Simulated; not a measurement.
# CeCu2Si2, LDA with spin-orbit coupling: a self-consistent calculation at fixed positions

Program: an electronic-structure code (development build), plane waves with its own PAW datasets. The cell matches entry 4500157 of the Crystallography Open Database, at 1.006 times its volume per atom.

## Input

Lengths are in Å, energies in eV and positions fractional. Keys for the starting density, mixing and convergence are left out.

```yaml
crystal:
  lattice:
    - [-2.04978715, 2.04978715, 4.96417172]
    - [2.04978715, -2.04978715, 4.96417172]
    - [2.04978715, 2.04978715, -4.96417172]
  atoms:
    - { symbol: Ce, position: [0.0, 0.0, 0.0], spin: 1, spin_axis: [0.35657, 0.35657, -0.86355] }
    - { symbol: Cu, position: [0.75, 0.25, 0.5], spin: 1, spin_axis: [0.35657, 0.35657, -0.86355] }
    - { symbol: Cu, position: [0.25, 0.75, 0.5], spin: 1, spin_axis: [0.35657, 0.35657, -0.86355] }
    - { symbol: Si, position: [0.37939, 0.37939, 0.0] }
    - { symbol: Si, position: [0.62061, 0.62061, 0.0] }
kpoints:
  mp_grid: { grid: [5, 5, 6], shift: [0.5, 0.5, 0.0] }
magnetization:
  noncollinear: true
  spin_orbit: true
scf:
  occupations: { method: fermi_dirac }
hamiltonian:
  pseudopotentials: { kind: paw_fr }
  xc: lda
basis:
  ecutwfc: 420
```

## Result

- Free energy: -20735.6313 eV per cell, -4147.1263 eV per atom (its zero depends on the PAW datasets)
- Energy extrapolated to zero smearing: -20735.5376 eV per cell
- Valence electrons: 58
- k-points at the start of the run: 48
- Spin: spinor wavefunctions
- Total spin moment of the cell: about (0.0, 0.0, 0.0) μB

Electrons near each atom are the smooth valence density's integral over a sphere (radii in Å: Ce 1.40, Cu 1.40, Si 1.40). The spheres may overlap, only waves up to 11 Å⁻¹ are summed, and the values aren't ionic charges. The spin moments are the program's own, under a smooth weight round each atom that overlaps its neighbours', so an atom can show some of a neighbour's spin and they needn't add up to the total.

| Atom | Electrons | Spin moment (x, y, z), μB |
|---|---|---|
| Ce 1 | 9.41 | -0.01, -0.01, 0.02 |
| Cu 2 | 18.80 | 0.00, 0.00, 0.00 |
| Cu 3 | 18.80 | 0.00, 0.00, 0.00 |
| Si 4 | 3.57 | 0.00, 0.00, 0.00 |
| Si 5 | 3.57 | 0.00, 0.00, 0.00 |

Long-wave Fourier components of the smooth valence density, as its integral over the cell times exp(-iG·r), in electrons:

| h k l | d, Å | Re | Im |
|---|---|---|---|
| 1 1 -1 | 4.964 | -25.7 | 0.00 |
| 0 1 0 | 3.789 | 3.70 | 0.00 |
| 0 1 -1 | 3.789 | 3.70 | 0.00 |
| 1 0 0 | 3.789 | 3.70 | 0.00 |
| 1 0 -1 | 3.789 | 3.70 | 0.00 |
| 0 0 1 | 2.899 | -22.5 | 0.00 |
| 1 -1 0 | 2.899 | -22.5 | 0.00 |
| 1 2 -2 | 2.575 | 4.15 | 0.00 |
| 1 2 -1 | 2.575 | 4.15 | 0.00 |
| 2 1 -2 | 2.575 | 4.15 | 0.00 |
| 2 1 -1 | 2.575 | 4.15 | 0.00 |
| 0 2 -1 | 2.503 | 29.7 | 0.00 |
| 1 1 0 | 2.503 | 29.7 | 0.00 |
| 1 1 -2 | 2.503 | 29.7 | 0.00 |

This state isn't known to be the ground state. An open f shell has many self-consistent states, and a run often ends in a higher one.
